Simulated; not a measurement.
# O2SeNd2, PBE: a self-consistent calculation at fixed positions

Program: an electronic-structure code (development build), plane waves with its own PAW datasets. The cell is a known structure type with other elements put in, then strained and with its atoms displaced. It was generated, and needn't be a real material.

## Input

Lengths are in Å, energies in eV and positions fractional. Keys for the starting density, mixing and convergence are left out.

```yaml
crystal:
  lattice:
    - [3.970114, 0.000579, -0.022405]
    - [-1.984555, 3.297755, 0.003894]
    - [-0.038552, -0.014521, 6.987386]
  atoms:
    - { symbol: O, position: [0.300125, 0.652721, 0.613335] }
    - { symbol: O, position: [0.608612, 0.286612, 0.352408] }
    - { symbol: Se, position: [0.99371, 0.926108, 0.02657] }
    - { symbol: Nd, position: [0.283628, 0.616585, 0.282766] }
    - { symbol: Nd, position: [0.68671, 0.290173, 0.688024] }
kpoints:
  mp_grid: { grid: [5, 6, 3], shift: [0.0, 0.0, 0.0] }
magnetization:
  spin_polarized: false
scf:
  occupations: { method: fermi_dirac }
  lower_state_search: "off"
hamiltonian:
  pseudopotentials: { kind: paw }
  xc: pbe
basis:
  ecutwfc: 420
```

## Result

- Free energy: -21272.0016 eV per cell, -4254.4003 eV per atom (its zero depends on the PAW datasets)
- Energy extrapolated to zero smearing: -21271.4976 eV per cell
- Valence electrons: 56
- k-points at the start of the run: 46
- Spin: not polarised

Electrons near each atom are the smooth valence density's integral over a sphere (radii in Å: O 0.95, Se 1.40, Nd 1.40). The spheres may overlap, only waves up to 11 Å⁻¹ are summed, and the values aren't ionic charges.

| Atom | Electrons |
|---|---|
| O 1 | 5.74 |
| O 2 | 5.70 |
| Se 3 | 15.16 |
| Nd 4 | 11.74 |
| Nd 5 | 11.69 |

Long-wave Fourier components of the smooth valence density, as its integral over the cell times exp(-iG·r), in electrons:

| h k l | d, Å | Re | Im |
|---|---|---|---|
| 0 0 1 | 6.987 | -0.03 | -3.98 |
| 0 0 2 | 3.494 | -1.99 | -6.44 |
| 1 0 0 | 3.402 | 1.99 | -1.54 |
| 1 -1 0 | 3.401 | -4.15 | -3.39 |
| 0 1 0 | 3.298 | -0.79 | 2.26 |
| 1 0 -1 | 3.073 | 22.5 | 1.95 |
| 1 -1 -1 | 3.067 | 13.0 | -0.87 |
| 1 -1 1 | 3.049 | 19.0 | -7.98 |
| 1 0 1 | 3.045 | 8.50 | 0.03 |
| 0 1 -1 | 2.987 | 8.83 | 5.44 |
| 0 1 1 | 2.978 | 18.8 | 6.90 |
| 1 0 -2 | 2.452 | 12.5 | 4.16 |
| 1 -1 -2 | 2.446 | 11.8 | -3.62 |
| 1 -1 2 | 2.428 | 14.3 | -4.29 |

This state isn't known to be the ground state.
